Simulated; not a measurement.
# Cd4F6Br2, r2SCAN: a self-consistent calculation at fixed positions

Program: an electronic-structure code (development build), plane waves with its own PAW datasets. The cell is a known structure type with other elements put in, then strained and with its atoms displaced. It was generated, and needn't be a real material.

## Input

Lengths are in Å, energies in eV and positions fractional. Keys for the starting density, mixing and convergence are left out.

```yaml
crystal:
  lattice:
    - [3.852658, 4.121599, -0.02109]
    - [4.031251, -4.278893, 0.064755]
    - [1.447802, 0.041757, -6.961444]
  atoms:
    - { symbol: Cd, position: [0.171485, 0.845758, 0.005613] }
    - { symbol: Cd, position: [0.839992, 0.158853, 0.48806] }
    - { symbol: Cd, position: [0.643766, 0.360606, 0.914759] }
    - { symbol: Cd, position: [0.354035, 0.631735, 0.398775] }
    - { symbol: F, position: [0.164828, 0.070288, 0.674655] }
    - { symbol: F, position: [0.059803, 0.156084, 0.196694] }
    - { symbol: F, position: [0.01099, 0.437255, 0.958118] }
    - { symbol: F, position: [0.434405, 0.0353, 0.463819] }
    - { symbol: F, position: [0.427482, 0.313215, 0.229657] }
    - { symbol: F, position: [0.300028, 0.431667, 0.75054] }
    - { symbol: Br, position: [0.621798, 0.883303, 0.966821] }
    - { symbol: Br, position: [0.881442, 0.606672, 0.478088] }
kpoints:
  mp_grid: { grid: [3, 3, 3], shift: [0.0, 0.0, 0.5] }
magnetization:
  spin_polarized: false
scf:
  occupations: { method: fermi_dirac }
  lower_state_search: "off"
hamiltonian:
  pseudopotentials: { kind: paw }
  xc: r2scan
basis:
  ecutwfc: 500
```

## Result

- Free energy: -43515.3316 eV per cell, -3626.2776 eV per atom (its zero depends on the PAW datasets)
- Energy extrapolated to zero smearing: -43515.3194 eV per cell
- Valence electrons: 136
- k-points at the start of the run: 14
- Spin: not polarised

Electrons near each atom are the smooth valence density's integral over a sphere (radii in Å: Cd 1.40, F 0.96, Br 1.40). The spheres may overlap, only waves up to 11 Å⁻¹ are summed, and the values aren't ionic charges.

| Atom | Electrons |
|---|---|
| Cd 1 | 18.38 |
| Cd 2 | 18.42 |
| Cd 3 | 18.44 |
| Cd 4 | 18.37 |
| F 5 | 6.62 |
| F 6 | 6.65 |
| F 7 | 6.65 |
| F 8 | 6.61 |
| F 9 | 6.64 |
| F 10 | 6.62 |
| Br 11 | 6.11 |
| Br 12 | 6.11 |

Long-wave Fourier components of the smooth valence density, as its integral over the cell times exp(-iG·r), in electrons:

| h k l | d, Å | Re | Im |
|---|---|---|---|
| 0 0 1 | 6.968 | 0.93 | -3.16 |
| 0 1 0 | 5.813 | -2.44 | -15.3 |
| 1 0 0 | 5.561 | -1.61 | -14.0 |
| 0 1 1 | 4.795 | 1.23 | 1.56 |
| 1 0 1 | 4.722 | -5.45 | -0.58 |
| 1 -1 0 | 4.197 | -12.3 | 0.11 |
| 0 1 -1 | 4.193 | -13.4 | 7.48 |
| 1 0 -1 | 4.049 | 11.4 | -5.62 |
| 1 1 0 | 3.861 | 42.0 | -3.88 |
| 1 1 1 | 3.704 | 2.12 | -6.30 |
| 1 -1 1 | 3.628 | 10.4 | -35.6 |
| 1 -1 -1 | 3.564 | -13.0 | -34.9 |
| 0 0 2 | 3.484 | 37.5 | 25.9 |
| 1 0 2 | 3.185 | 0.70 | -3.66 |

This state isn't known to be the ground state.
